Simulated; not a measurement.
# Al2Se4, PBE0: a self-consistent calculation at fixed positions

Program: an electronic-structure code (development build), plane waves with its own PAW datasets. The cell is a known structure type with other elements put in, then strained and with its atoms displaced. It was generated, and needn't be a real material.

## Input

Lengths are in Å, energies in eV and positions fractional. Keys for the starting density, mixing and convergence are left out.

```yaml
crystal:
  lattice:
    - [3.345747, -0.065688, 0.025733]
    - [-1.729761, 2.89839, -0.043429]
    - [0.100112, -0.13729, 12.518032]
  atoms:
    - { symbol: Al, position: [0.300868, 0.615391, 0.25197] }
    - { symbol: Al, position: [0.688056, 0.378797, 0.759295] }
    - { symbol: Se, position: [0.31051, 0.61454, 0.637962] }
    - { symbol: Se, position: [0.627408, 0.331881, 0.137574] }
    - { symbol: Se, position: [0.371285, 0.700752, 0.884793] }
    - { symbol: Se, position: [0.655017, 0.33558, 0.365412] }
kpoints:
  mp_grid: { grid: [4, 4, 1], shift: [0, 0, 0] }
magnetization:
  spin_polarized: false
scf:
  occupations: { method: fermi_dirac, width: 0.0178 }
hamiltonian:
  pseudopotentials: { kind: paw }
  xc: pbe0
basis:
  ecutwfc: 420
```

## Result

The hybrid ran on the mesh above. Its free energy and density were then corrected to a 6×6×2 mesh, by adding the change that a PBE run showed between the two meshes.

- Free energy: -22958.7630 eV per cell, -3826.4605 eV per atom (its zero depends on the PAW datasets)
- Valence electrons: 70
- k-points at the start of the run: 10
- Spin: not polarised

Electrons near each atom are the smooth valence density's integral over a sphere (radii in Å: Al 1.40, Se 1.40). The spheres may overlap, only waves up to 11 Å⁻¹ are summed, and the values aren't ionic charges.

| Atom | Electrons |
|---|---|
| Al 1 | 2.80 |
| Al 2 | 2.53 |
| Se 3 | 15.14 |
| Se 4 | 15.22 |
| Se 5 | 15.09 |
| Se 6 | 15.22 |

Long-wave Fourier components of the smooth valence density, as its integral over the cell times exp(-iG·r), in electrons:

| h k l | d, Å | Re | Im |
|---|---|---|---|
| 0 0 1 | 12.515 | 1.49 | -1.32 |
| 0 0 2 | 6.257 | -8.56 | 0.44 |
| 0 0 3 | 4.172 | 3.20 | 3.26 |
| 0 0 4 | 3.129 | -41.8 | 6.93 |
| 1 -1 0 | 2.938 | -16.7 | -0.46 |
| 1 -1 1 | 2.876 | -28.5 | -0.16 |
| 0 1 0 | 2.863 | -22.5 | -1.22 |
| 1 -1 -1 | 2.845 | 27.4 | 0.64 |
| 1 0 0 | 2.839 | -24.7 | -1.17 |
| 0 1 -1 | 2.804 | 27.9 | 3.20 |
| 0 1 1 | 2.779 | -21.9 | 2.83 |
| 1 0 1 | 2.770 | 20.0 | 1.95 |
| 1 0 -1 | 2.768 | -27.4 | -2.38 |
| 1 -1 2 | 2.684 | 1.24 | -0.76 |

This state isn't known to be the ground state.
